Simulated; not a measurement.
# Si2Re, a composed functional: a self-consistent calculation at fixed positions

Program: an electronic-structure code (development build), plane waves with its own PAW datasets. The cell is strained, with displaced atoms. It was generated, and needn't be a real material.

## Input

Lengths are in Å, energies in eV and positions fractional. Keys for the starting density, mixing and convergence are left out.

```yaml
crystal:
  lattice:
    - [0.073428, 3.17486, 0.029266]
    - [3.12953, 0.073054, -0.067799]
    - [1.684678, 1.588226, -3.790619]
  atoms:
    - { symbol: Si, position: [0.362423, 0.324575, 0.406222] }
    - { symbol: Si, position: [0.64952, 0.688529, 0.701526] }
    - { symbol: Re, position: [0.04083, 0.962032, 0.025071] }
kpoints:
  mp_grid: { grid: [4, 4, 3], shift: [0, 0, 0] }
magnetization:
  spin_polarized: false
scf:
  occupations: { method: fermi_dirac, width: 0.0299 }
hamiltonian:
  pseudopotentials: { kind: paw }
  xc: { exchange: pbe, correlation: pbe, exx: { coeff: 0.094 } }
basis:
  ecutwfc: 420
```

## Result

The hybrid ran on the mesh above. Its free energy and density were then corrected to a 6×6×5 mesh, by adding the change that a PBE run showed between the two meshes.

- Free energy: -12139.3572 eV per cell, -4046.4524 eV per atom (its zero depends on the PAW datasets)
- Valence electrons: 23
- k-points at the start of the run: 26
- Spin: not polarised

Electrons near each atom are the smooth valence density's integral over a sphere (radii in Å: Si 1.40, Re 1.40). The spheres may overlap, only waves up to 11 Å⁻¹ are summed, and the values aren't ionic charges.

| Atom | Electrons |
|---|---|
| Si 1 | 4.23 |
| Si 2 | 4.27 |
| Re 3 | 14.19 |

Long-wave Fourier components of the smooth valence density, as the integral over the cell of the density times exp(-iG·r), in electrons:

| h k l | d, Å | Re | Im |
|---|---|---|---|
| 0 0 1 | 3.768 | 7.97 | -0.84 |
| 1 0 0 | 2.945 | 6.56 | -2.06 |
| 0 1 1 | 2.933 | 7.16 | 1.08 |
| 1 0 1 | 2.902 | 6.88 | -3.05 |
| 0 1 0 | 2.842 | 6.83 | 1.90 |
| 1 1 1 | 2.280 | 6.23 | -1.26 |
| 1 -1 0 | 2.175 | 4.97 | -2.49 |
| 0 1 2 | 2.002 | 4.49 | -0.39 |
| 1 0 -1 | 1.989 | 4.41 | -0.42 |
| 1 1 2 | 1.966 | 4.09 | -1.37 |
| 1 0 2 | 1.950 | 3.49 | -2.23 |
| 1 1 0 | 1.936 | 4.20 | -0.10 |
| 1 -1 -1 | 1.921 | 3.92 | -1.36 |
| 0 1 -1 | 1.917 | 3.66 | 1.53 |

This state isn't known to be the ground state.
